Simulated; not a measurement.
# Na2Se4As2K4, r2SCAN: a self-consistent calculation at fixed positions

Program: an electronic-structure code (development build), plane waves with its own PAW datasets. The cell is a known structure type with other elements put in, at an estimated volume, with no exact symmetry. It was generated, and needn't be a real material.

## Input

Lengths are in Å, energies in eV and positions fractional. Keys for the starting density, mixing and convergence are left out.

```yaml
crystal:
  lattice:
    - [-0.06387135, -0.25407562, 7.01532681]
    - [6.65802041, 0.09797466, -0.06375836]
    - [3.47155393, 7.98493207, -3.82587382]
  atoms:
    - { symbol: Na, position: [0.221504, 0.018518, 0.953189] }
    - { symbol: Na, position: [0.75267, 0.957486, 0.012038] }
    - { symbol: Se, position: [0.601652, 0.613989, 0.218198] }
    - { symbol: Se, position: [0.33071, 0.391807, 0.755717] }
    - { symbol: Se, position: [0.905904, 0.835957, 0.808557] }
    - { symbol: Se, position: [0.058508, 0.20729, 0.188547] }
    - { symbol: As, position: [0.71122, 0.5347, 0.975236] }
    - { symbol: As, position: [0.215664, 0.479249, 0.008495] }
    - { symbol: K, position: [0.834129, 0.409109, 0.663655] }
    - { symbol: K, position: [0.19078, 0.600841, 0.354037] }
    - { symbol: K, position: [0.687562, 0.071184, 0.308216] }
    - { symbol: K, position: [0.335857, 0.913804, 0.643247] }
kpoints:
  mp_grid: { grid: [3, 3, 3], shift: [0.0, 0.0, 0.0] }
magnetization:
  spin_polarized: false
scf:
  occupations: { method: fermi_dirac, width: 0.0736 }
  lower_state_search: "off"
hamiltonian:
  pseudopotentials: { kind: paw }
  xc: r2scan
basis:
  ecutwfc: 500
```

## Result

- Free energy: -40795.1123 eV per cell, -3399.5927 eV per atom (its zero depends on the PAW datasets)
- Energy extrapolated to zero smearing: -40795.0284 eV per cell
- Valence electrons: 148
- k-points at the start of the run: 14
- Spin: not polarised

Electrons near each atom are the smooth valence density's integral over a sphere (radii in Å: Na 1.40, Se 1.40, As 1.40, K 1.40). The spheres may overlap, only waves up to 11 Å⁻¹ are summed, and the values aren't ionic charges.

| Atom | Electrons |
|---|---|
| Na 1 | 8.35 |
| Na 2 | 8.27 |
| Se 3 | 14.91 |
| Se 4 | 14.95 |
| Se 5 | 15.00 |
| Se 6 | 14.98 |
| As 7 | 13.75 |
| As 8 | 13.79 |
| K 9 | 7.83 |
| K 10 | 7.84 |
| K 11 | 7.82 |
| K 12 | 7.84 |

Long-wave Fourier components of the smooth valence density, as its integral over the cell times exp(-iG·r), in electrons:

| h k l | d, Å | Re | Im |
|---|---|---|---|
| 0 0 1 | 7.791 | 42.1 | 2.97 |
| 1 0 -1 | 6.566 | -1.73 | 1.32 |
| 1 0 0 | 6.220 | 7.80 | -1.17 |
| 0 1 1 | 6.183 | -13.8 | 2.72 |
| 0 1 0 | 6.060 | -20.8 | 2.17 |
| 1 -1 -1 | 4.865 | 2.83 | -0.27 |
| 1 1 0 | 4.783 | -4.53 | -1.05 |
| 1 0 -2 | 4.324 | 3.46 | -4.23 |
| 1 -1 -2 | 4.264 | -30.8 | -11.6 |
| 0 1 2 | 4.151 | -13.5 | 9.21 |
| 1 1 -1 | 4.130 | 16.4 | 3.69 |
| 0 1 -1 | 4.040 | -2.30 | -0.05 |
| 1 0 1 | 4.034 | 15.4 | 7.38 |
| 1 1 1 | 4.024 | -29.3 | -6.72 |

This state isn't known to be the ground state.
